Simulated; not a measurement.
# V2Sb2Sr2, PBE with spin-orbit coupling: a self-consistent calculation at fixed positions

Program: an electronic-structure code (development build), plane waves with its own PAW datasets. The cell is a known structure type with other elements put in, then strained and with its atoms displaced. It was generated, and needn't be a real material.

## Input

Lengths are in Å, energies in eV and positions fractional. Keys for the starting density, mixing and convergence are left out.

```yaml
crystal:
  lattice:
    - [2.255648, 4.107086, 0.051569]
    - [-2.306809, 4.136624, 0.002066]
    - [0.088692, 0.055482, 8.24408]
  atoms:
    - { symbol: V, position: [0.002301, 0.979927, 0.021731] }
    - { symbol: V, position: [0.970234, 0.013449, 0.484535] }
    - { symbol: Sb, position: [0.357083, 0.32682, 0.732921] }
    - { symbol: Sb, position: [0.642491, 0.694274, 0.283564] }
    - { symbol: Sr, position: [0.300554, 0.322576, 0.246444] }
    - { symbol: Sr, position: [0.6277, 0.671557, 0.75853] }
kpoints:
  mp_grid: { grid: [5, 5, 3], shift: [0.0, 0.5, 0.5] }
magnetization:
  noncollinear: true
  spin_orbit: true
scf:
  occupations: { method: fermi_dirac }
hamiltonian:
  pseudopotentials: { kind: paw_fr }
  xc: pbe
basis:
  ecutwfc: 420
```

## Result

- Free energy: -25880.0377 eV per cell, -4313.3396 eV per atom (its zero depends on the PAW datasets)
- Energy extrapolated to zero smearing: -25879.7807 eV per cell
- Valence electrons: 76
- k-points at the start of the run: 38
- Spin: spinor wavefunctions, with every site's spin moment under 0.01 μB

Electrons near each atom are the smooth valence density's integral over a sphere (radii in Å: V 1.40, Sb 1.40, Sr 1.40). The spheres may overlap, only waves up to 11 Å⁻¹ are summed, and the values aren't ionic charges.

| Atom | Electrons |
|---|---|
| V 1 | 11.64 |
| V 2 | 11.67 |
| Sb 3 | 13.34 |
| Sb 4 | 13.35 |
| Sr 5 | 8.48 |
| Sr 6 | 8.42 |

Long-wave Fourier components of the smooth valence density, as its integral over the cell times exp(-iG·r), in electrons:

| h k l | d, Å | Re | Im |
|---|---|---|---|
| 0 0 1 | 8.242 | -3.78 | -2.61 |
| 1 1 0 | 4.121 | 3.17 | 1.20 |
| 0 0 2 | 4.121 | -14.3 | 1.82 |
| 0 1 0 | 4.013 | 5.14 | 0.85 |
| 1 0 0 | 3.969 | -0.31 | 0.22 |
| 1 1 1 | 3.706 | -7.04 | 2.00 |
| 1 1 -1 | 3.667 | 9.66 | -0.55 |
| 0 1 -1 | 3.626 | -7.50 | 4.77 |
| 1 0 1 | 3.612 | 8.36 | -7.04 |
| 0 1 1 | 3.590 | 9.36 | -2.59 |
| 1 0 -1 | 3.541 | -4.61 | 1.83 |
| 1 1 2 | 2.934 | 33.4 | 0.08 |
| 1 0 2 | 2.896 | 25.1 | 0.90 |
| 1 1 -2 | 2.895 | 22.2 | 3.49 |

A later search on this cell and these settings reached a state 374 meV per atom lower, so the state above isn't the ground state.
